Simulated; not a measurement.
# CsF6Bi, a composed functional: a self-consistent calculation at fixed positions

Program: an electronic-structure code (development build), plane waves with its own PAW datasets. The cell is a slab in vacuum. It was generated, and needn't be a real material.

## Input

Lengths are in Å, energies in eV and positions fractional. Keys for the starting density, mixing and convergence are left out.

```yaml
crystal:
  lattice:
    - [7.09601, 0.0, 0.0]
    - [-0.648565, 5.082935, 0.0]
    - [0.0, 0.0, 11.059394]
  atoms:
    - { symbol: Cs, position: [0.066002, 0.518366, 0.261942] }
    - { symbol: F, position: [0.35923, 0.134007, 0.257078] }
    - { symbol: F, position: [0.999808, 0.81109, 0.062207] }
    - { symbol: F, position: [0.567771, 0.729335, 0.151258] }
    - { symbol: F, position: [0.872413, 0.940297, 0.314142] }
    - { symbol: F, position: [0.670071, 0.230383, 0.149862] }
    - { symbol: F, position: [0.161278, 0.302276, 0.04763] }
    - { symbol: Bi, position: [0.603106, 0.010633, 0.29027] }
kpoints:
  mp_grid: { grid: [3, 4, 1], shift: [0.5, 0.5, 0.0] }
magnetization:
  spin_polarized: false
scf:
  occupations: { method: fermi_dirac }
  lower_state_search: "off"
hamiltonian:
  pseudopotentials: { kind: paw }
  xc: { exchange: r2scan, correlation: pbe }
basis:
  ecutwfc: 500
```

## Result

- Free energy: -22947.3336 eV per cell, -2868.4167 eV per atom (its zero depends on the PAW datasets)
- Energy extrapolated to zero smearing: -22947.1471 eV per cell
- Valence electrons: 66
- k-points at the start of the run: 6
- Spin: not polarised

Electrons near each atom are the smooth valence density's integral over a sphere (radii in Å: Cs 1.40, F 0.96, Bi 1.40). The spheres may overlap, only waves up to 11 Å⁻¹ are summed, and the values aren't ionic charges.

| Atom | Electrons |
|---|---|
| Cs 1 | 6.71 |
| F 2 | 6.75 |
| F 3 | 6.42 |
| F 4 | 6.67 |
| F 5 | 6.75 |
| F 6 | 6.75 |
| F 7 | 6.42 |
| Bi 8 | 13.14 |

Long-wave Fourier components of the smooth valence density, as its integral over the cell times exp(-iG·r), in electrons:

| h k l | d, Å | Re | Im |
|---|---|---|---|
| 0 0 1 | 11.059 | 14.4 | -50.7 |
| 1 0 0 | 7.039 | -2.30 | 7.46 |
| 1 0 1 | 5.938 | 13.3 | 3.71 |
| 1 0 -1 | 5.938 | -4.69 | -10.8 |
| 0 0 2 | 5.530 | -21.6 | -8.86 |
| 0 1 0 | 5.083 | 16.3 | -2.67 |
| 0 1 1 | 4.619 | -6.84 | -16.0 |
| 0 1 -1 | 4.619 | -2.48 | 14.1 |
| 1 -1 0 | 4.393 | -3.06 | 5.72 |
| 1 0 2 | 4.348 | 12.7 | -6.92 |
| 1 0 -2 | 4.348 | 14.3 | -10.3 |
| 1 -1 1 | 4.083 | 9.19 | 5.14 |
| 1 -1 -1 | 4.083 | -0.08 | -7.67 |
| 1 1 0 | 3.894 | -15.5 | 16.1 |

This state isn't known to be the ground state.
